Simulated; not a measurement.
# Ca8F15O, r2SCAN: a self-consistent calculation at fixed positions

Program: an electronic-structure code (development build), plane waves with its own PAW datasets. The cell is a crystal's, with a point defect. It was generated, and needn't be a real material.

## Input

Lengths are in Å, energies in eV and positions fractional. Keys for the starting density, mixing and convergence are left out.

```yaml
crystal:
  lattice:
    - [0.0, 5.41056862, 5.41056862]
    - [5.41056862, 0.0, 5.41056862]
    - [5.41056862, 5.41056862, 0.0]
  atoms:
    - { symbol: Ca, position: [0.001805877, 0.001805877, 0.001805877] }
    - { symbol: Ca, position: [0.001805877, 0.001805877, 0.494582369] }
    - { symbol: Ca, position: [0.001805877, 0.494582369, 0.001805877] }
    - { symbol: Ca, position: [0.0, 0.5, 0.5] }
    - { symbol: Ca, position: [0.494582369, 0.001805877, 0.001805877] }
    - { symbol: Ca, position: [0.5, 0.0, 0.5] }
    - { symbol: Ca, position: [0.5, 0.5, 0.0] }
    - { symbol: Ca, position: [0.5, 0.5, 0.5] }
    - { symbol: F, position: [0.125, 0.125, 0.125] }
    - { symbol: F, position: [0.125, 0.125, 0.625] }
    - { symbol: F, position: [0.125, 0.625, 0.125] }
    - { symbol: F, position: [0.125, 0.625, 0.625] }
    - { symbol: F, position: [0.625, 0.125, 0.125] }
    - { symbol: F, position: [0.625, 0.125, 0.625] }
    - { symbol: F, position: [0.625, 0.625, 0.125] }
    - { symbol: F, position: [0.625, 0.625, 0.625] }
    - { symbol: F, position: [0.375, 0.375, 0.375] }
    - { symbol: F, position: [0.375, 0.375, 0.875] }
    - { symbol: F, position: [0.375, 0.875, 0.375] }
    - { symbol: F, position: [0.375, 0.875, 0.875] }
    - { symbol: F, position: [0.875, 0.375, 0.375] }
    - { symbol: F, position: [0.875, 0.375, 0.875] }
    - { symbol: F, position: [0.875, 0.875, 0.375] }
    - { symbol: O, position: [0.875, 0.875, 0.875], spin: 1.0 }
kpoints:
  mp_grid: { grid: [3, 3, 3], shift: [0.0, 0.0, 0.0] }
magnetization:
  spin_polarized: true
scf:
  occupations: { method: fermi_dirac, width: 0.033 }
hamiltonian:
  pseudopotentials: { kind: paw }
  xc: r2scan
basis:
  ecutwfc: 500
```

## Result

- Free energy: -27339.5917 eV per cell, -1139.1497 eV per atom (its zero depends on the PAW datasets)
- Energy extrapolated to zero smearing: -27339.5917 eV per cell
- Valence electrons: 191
- k-points at the start of the run: 14 (the crystal's symmetry wasn't imposed)
- Spin: collinear
- Total spin moment of the cell: about 1.0 μB

Electrons near each atom are the smooth valence density's integral over a sphere (radii in Å: Ca 1.40, F 0.96, O 0.95). The spheres may overlap, only waves up to 11 Å⁻¹ are summed, and the values aren't ionic charges. The spin moments are the program's own, from other spheres that don't overlap.

| Atom | Electrons | Spin moment, μB |
|---|---|---|
| Ca 1 | 8.53 | 0.01 |
| Ca 2 | 8.55 | 0.00 |
| Ca 3 | 8.55 | 0.00 |
| Ca 4 | 8.53 | 0.00 |
| Ca 5 | 8.55 | 0.00 |
| Ca 6 | 8.53 | 0.00 |
| Ca 7 | 8.53 | 0.00 |
| Ca 8 | 8.53 | 0.00 |
| F 9 | 6.79 | 0.00 |
| F 10 | 6.77 | 0.01 |
| F 11 | 6.77 | 0.01 |
| F 12 | 6.77 | 0.01 |
| F 13 | 6.77 | 0.01 |
| F 14 | 6.77 | 0.01 |
| F 15 | 6.77 | 0.01 |
| F 16 | 6.78 | 0.00 |
| F 17 | 6.78 | 0.00 |
| F 18 | 6.78 | 0.00 |
| F 19 | 6.78 | 0.00 |
| F 20 | 6.78 | 0.00 |
| F 21 | 6.78 | 0.00 |
| F 22 | 6.78 | 0.00 |
| F 23 | 6.78 | 0.00 |
| O 24 | 5.48 | 0.85 |

Long-wave Fourier components of the smooth valence density, as its integral over the cell times exp(-iG·r), in electrons:

| h k l | d, Å | Re | Im |
|---|---|---|---|
| 0 0 1 | 6.248 | -0.74 | -1.29 |
| 0 1 0 | 6.248 | -0.74 | -1.29 |
| 1 0 0 | 6.248 | -0.74 | -1.29 |
| 1 1 1 | 6.248 | 0.69 | -1.24 |
| 0 1 1 | 5.411 | 0.00 | -1.74 |
| 1 0 1 | 5.411 | 0.00 | -1.74 |
| 1 1 0 | 5.411 | 0.00 | -1.74 |
| 0 1 -1 | 3.826 | -1.15 | 0.00 |
| 1 0 -1 | 3.826 | -1.15 | 0.00 |
| 1 1 2 | 3.826 | 0.99 | 0.01 |
| 1 2 1 | 3.826 | 0.99 | 0.01 |
| 1 -1 0 | 3.826 | -1.15 | 0.00 |
| 2 1 1 | 3.826 | 0.99 | 0.01 |
| 0 1 2 | 3.263 | 0.78 | -0.92 |

This state isn't known to be the ground state.
